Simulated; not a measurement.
# Na2O, r2SCAN: a self-consistent calculation at fixed positions

Program: an electronic-structure code (development build), plane waves with its own PAW datasets. The cell matches entry 1010876 of the Crystallography Open Database, at 1.002 times its volume per atom.

## Input

Lengths are in Å, energies in eV and positions fractional. Keys for the starting density, mixing and convergence are left out.

```yaml
crystal:
  lattice:
    - [0.0, 2.77699, 2.77699]
    - [2.77699, 0.0, 2.77699]
    - [2.77699, 2.77699, 0.0]
  atoms:
    - { symbol: Na, position: [0.25, 0.25, 0.25] }
    - { symbol: Na, position: [0.75, 0.75, 0.75] }
    - { symbol: O, position: [0.0, 0.0, 0.0] }
kpoints:
  mp_grid: { grid: [6, 6, 6], shift: [0.0, 0.0, 0.0] }
magnetization:
  spin_polarized: false
scf:
  occupations: { method: fermi_dirac }
  lower_state_search: "off"
hamiltonian:
  pseudopotentials: { kind: paw }
  xc: r2scan
basis:
  ecutwfc: 500
```

## Result

- Free energy: -3547.2738 eV per cell, -1182.4246 eV per atom (its zero depends on the PAW datasets)
- Energy extrapolated to zero smearing: -3547.2738 eV per cell
- Valence electrons: 24
- k-points at the start of the run: 16
- Spin: not polarised

Electrons near each atom are the smooth valence density's integral over a sphere (radii in Å: Na 1.40, O 0.95). The spheres may overlap, only waves up to 11 Å⁻¹ are summed, and the values aren't ionic charges.

| Atom | Electrons |
|---|---|
| Na 1 | 8.45 |
| Na 2 | 8.45 |
| O 3 | 5.61 |

Long-wave Fourier components of the smooth valence density, as its integral over the cell times exp(-iG·r), in electrons:

| h k l | d, Å | Re | Im |
|---|---|---|---|
| 0 0 1 | 3.207 | 4.91 | 0.00 |
| 0 1 0 | 3.207 | 4.91 | 0.00 |
| 1 0 0 | 3.207 | 4.91 | 0.00 |
| 1 1 1 | 3.207 | 4.91 | 0.00 |
| 0 1 1 | 2.777 | -8.58 | 0.00 |
| 1 0 1 | 2.777 | -8.58 | 0.00 |
| 1 1 0 | 2.777 | -8.58 | 0.00 |
| 0 1 -1 | 1.964 | 13.4 | 0.00 |
| 1 0 -1 | 1.964 | 13.4 | 0.00 |
| 1 1 2 | 1.964 | 13.4 | 0.00 |
| 1 2 1 | 1.964 | 13.4 | 0.00 |
| 1 -1 0 | 1.964 | 13.4 | 0.00 |
| 2 1 1 | 1.964 | 13.4 | 0.00 |
| 0 1 2 | 1.675 | 2.15 | 0.00 |

This state isn't known to be the ground state.
